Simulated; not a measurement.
# NaCa11O12, PBE +U: a self-consistent calculation at fixed positions

Program: an electronic-structure code (development build), plane waves with its own PAW datasets. The cell is a crystal's, with a point defect. It was generated, and needn't be a real material.

## Input

Lengths are in Å, energies in eV and positions fractional. Keys for the starting density, mixing and convergence are left out.

```yaml
crystal:
  lattice:
    - [0.0, 4.85499785, 4.85499785]
    - [4.85499785, 0.0, 4.85499785]
    - [7.28249678, 7.28249678, 0.0]
  atoms:
    - { symbol: Na, position: [0.0, 0.0, 0.0] }
    - { symbol: Ca, position: [0.0, 0.0, 0.333333333] }
    - { symbol: Ca, position: [0.0, 0.0, 0.666666667] }
    - { symbol: Ca, position: [0.0, 0.5, 0.0] }
    - { symbol: Ca, position: [0.0, 0.5, 0.333333333] }
    - { symbol: Ca, position: [0.0, 0.5, 0.666666667] }
    - { symbol: Ca, position: [0.5, 0.0, 0.0] }
    - { symbol: Ca, position: [0.5, 0.0, 0.333333333] }
    - { symbol: Ca, position: [0.5, 0.0, 0.666666667] }
    - { symbol: Ca, position: [0.5, 0.5, 0.0] }
    - { symbol: Ca, position: [0.5, 0.5, 0.333333333] }
    - { symbol: Ca, position: [0.5, 0.5, 0.666666667] }
    - { symbol: O, position: [0.25, 0.25, 0.166666667] }
    - { symbol: O, position: [0.25, 0.25, 0.5] }
    - { symbol: O, position: [0.247528028, 0.247528028, 0.834981315], spin: 1.0 }
    - { symbol: O, position: [0.247528028, 0.752471972, 0.165018685] }
    - { symbol: O, position: [0.25, 0.75, 0.5] }
    - { symbol: O, position: [0.247528028, 0.752471972, 0.834981315] }
    - { symbol: O, position: [0.752471972, 0.247528028, 0.165018685] }
    - { symbol: O, position: [0.75, 0.25, 0.5] }
    - { symbol: O, position: [0.752471972, 0.247528028, 0.834981315] }
    - { symbol: O, position: [0.752471972, 0.752471972, 0.165018685] }
    - { symbol: O, position: [0.75, 0.75, 0.5] }
    - { symbol: O, position: [0.75, 0.75, 0.833333333] }
kpoints:
  mp_grid: { grid: [3, 3, 2], shift: [0.5, 0.5, 0.0] }
magnetization:
  spin_polarized: true
scf:
  occupations: { method: fermi_dirac, width: 0.0724 }
hamiltonian:
  pseudopotentials: { kind: paw }
  xc: pbe
  hubbard:
    projectors: all-electron-ortho-atomic
    sites: [{ species: O, l: p, u_eff: 6.16 }]
basis:
  ecutwfc: 420
```

## Result

- Free energy: -28299.8322 eV per cell, -1179.1597 eV per atom (its zero depends on the PAW datasets)
- Energy extrapolated to zero smearing: -28299.8322 eV per cell
- Valence electrons: 191
- k-points at the start of the run: 8
- Spin: collinear
- Total spin moment of the cell: about 1.0 μB

Electrons near each atom are the smooth valence density's integral over a sphere (radii in Å: Na 1.40, Ca 1.40, O 0.95). The spheres may overlap, only waves up to 11 Å⁻¹ are summed, and the values aren't ionic charges. The spin moments are the program's own, from other spheres that don't overlap.

| Atom | Electrons | Spin moment, μB |
|---|---|---|
| Na 1 | 8.46 | 0.00 |
| Ca 2 | 8.56 | 0.00 |
| Ca 3 | 8.56 | 0.00 |
| Ca 4 | 8.55 | 0.00 |
| Ca 5 | 8.55 | 0.00 |
| Ca 6 | 8.56 | 0.00 |
| Ca 7 | 8.55 | 0.00 |
| Ca 8 | 8.55 | 0.00 |
| Ca 9 | 8.56 | 0.00 |
| Ca 10 | 8.56 | 0.00 |
| Ca 11 | 8.56 | 0.00 |
| Ca 12 | 8.54 | 0.01 |
| O 13 | 5.74 | 0.00 |
| O 14 | 5.74 | 0.00 |
| O 15 | 5.50 | 0.85 |
| O 16 | 5.71 | 0.01 |
| O 17 | 5.74 | 0.00 |
| O 18 | 5.71 | 0.01 |
| O 19 | 5.71 | 0.01 |
| O 20 | 5.74 | 0.00 |
| O 21 | 5.71 | 0.01 |
| O 22 | 5.71 | 0.00 |
| O 23 | 5.73 | 0.01 |
| O 24 | 5.74 | 0.00 |

Long-wave Fourier components of the smooth valence density, as its integral over the cell times exp(-iG·r), in electrons:

| h k l | d, Å | Re | Im |
|---|---|---|---|
| 0 0 1 | 8.409 | -0.17 | -0.32 |
| 1 1 1 | 5.946 | 0.55 | 0.31 |
| 0 1 1 | 5.606 | -0.10 | 0.22 |
| 1 0 1 | 5.606 | -0.10 | 0.22 |
| 0 1 0 | 5.606 | 0.54 | 0.39 |
| 1 0 0 | 5.606 | 0.54 | 0.39 |
| 1 1 2 | 4.855 | 0.48 | 0.36 |
| 1 1 0 | 4.855 | 0.62 | 0.01 |
| 0 0 2 | 4.205 | 1.12 | -0.38 |
| 0 1 2 | 4.079 | 0.00 | -0.27 |
| 1 0 2 | 4.079 | 0.00 | -0.27 |
| 0 1 -1 | 4.079 | 1.05 | 0.18 |
| 1 0 -1 | 4.079 | 1.05 | 0.18 |
| 1 1 3 | 3.433 | 0.41 | -0.01 |

This state isn't known to be the ground state.
